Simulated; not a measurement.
# Zr2Cl8, r2SCAN: a self-consistent calculation at fixed positions

Program: an electronic-structure code (development build), plane waves with its own PAW datasets. The cell is a known structure type with other elements put in, at an estimated volume. It was generated, and needn't be a real material.

## Input

Lengths are in Å, energies in eV and positions fractional. Keys for the starting density, mixing and convergence are left out.

```yaml
crystal:
  lattice:
    - [6.347163, 0.0, 0.0]
    - [0.0, 7.40051, 0.0]
    - [-2.030089, 0.0, 5.879127]
  atoms:
    - { symbol: Zr, position: [0.5, 0.33737, 0.25] }
    - { symbol: Zr, position: [0.5, 0.66263, 0.75] }
    - { symbol: Cl, position: [0.2742, 0.6063, 0.0029] }
    - { symbol: Cl, position: [0.7258, 0.6063, 0.4971] }
    - { symbol: Cl, position: [0.7258, 0.3937, 0.9971] }
    - { symbol: Cl, position: [0.2742, 0.3937, 0.5029] }
    - { symbol: Cl, position: [0.2443, 0.1375, 0.0233] }
    - { symbol: Cl, position: [0.7557, 0.1375, 0.4767] }
    - { symbol: Cl, position: [0.7557, 0.8625, 0.9767] }
    - { symbol: Cl, position: [0.2443, 0.8625, 0.5233] }
kpoints:
  mp_grid: { grid: [3, 3, 3], shift: [0.5, 0.0, 0.5] }
magnetization:
  spin_polarized: false
scf:
  occupations: { method: fermi_dirac }
  lower_state_search: "off"
hamiltonian:
  pseudopotentials: { kind: paw }
  xc: r2scan
basis:
  ecutwfc: 500
```

## Result

- Free energy: -17079.1783 eV per cell, -1707.9178 eV per atom (its zero depends on the PAW datasets)
- Energy extrapolated to zero smearing: -17079.1783 eV per cell
- Valence electrons: 80
- k-points at the start of the run: 10
- Spin: not polarised

Electrons near each atom are the smooth valence density's integral over a sphere (radii in Å: Zr 1.40, Cl 1.28). The spheres may overlap, only waves up to 11 Å⁻¹ are summed, and the values aren't ionic charges.

| Atom | Electrons |
|---|---|
| Zr 1 | 10.04 |
| Zr 2 | 10.04 |
| Cl 3 | 6.29 |
| Cl 4 | 6.29 |
| Cl 5 | 6.29 |
| Cl 6 | 6.29 |
| Cl 7 | 6.26 |
| Cl 8 | 6.26 |
| Cl 9 | 6.26 |
| Cl 10 | 6.26 |

Long-wave Fourier components of the smooth valence density, as its integral over the cell times exp(-iG·r), in electrons:

| h k l | d, Å | Re | Im |
|---|---|---|---|
| 0 1 0 | 7.401 | -13.9 | 0.00 |
| 1 0 0 | 6.000 | -21.7 | 0.00 |
| 1 1 0 | 4.660 | 11.6 | 0.00 |
| 1 -1 0 | 4.660 | 11.6 | 0.00 |
| 0 1 1 | 4.603 | -16.2 | 0.00 |
| 0 1 -1 | 4.603 | 16.2 | 0.00 |
| 1 1 -1 | 4.208 | -16.1 | 0.00 |
| 1 -1 -1 | 4.208 | 16.1 | 0.00 |
| 0 2 0 | 3.700 | -5.29 | 0.00 |
| 1 1 1 | 3.271 | 8.34 | 0.00 |
| 1 -1 1 | 3.271 | -8.34 | 0.00 |
| 1 2 0 | 3.149 | 4.90 | 0.00 |
| 1 -2 0 | 3.149 | 4.90 | 0.00 |
| 0 2 1 | 3.132 | 8.30 | 0.00 |

This state isn't known to be the ground state.
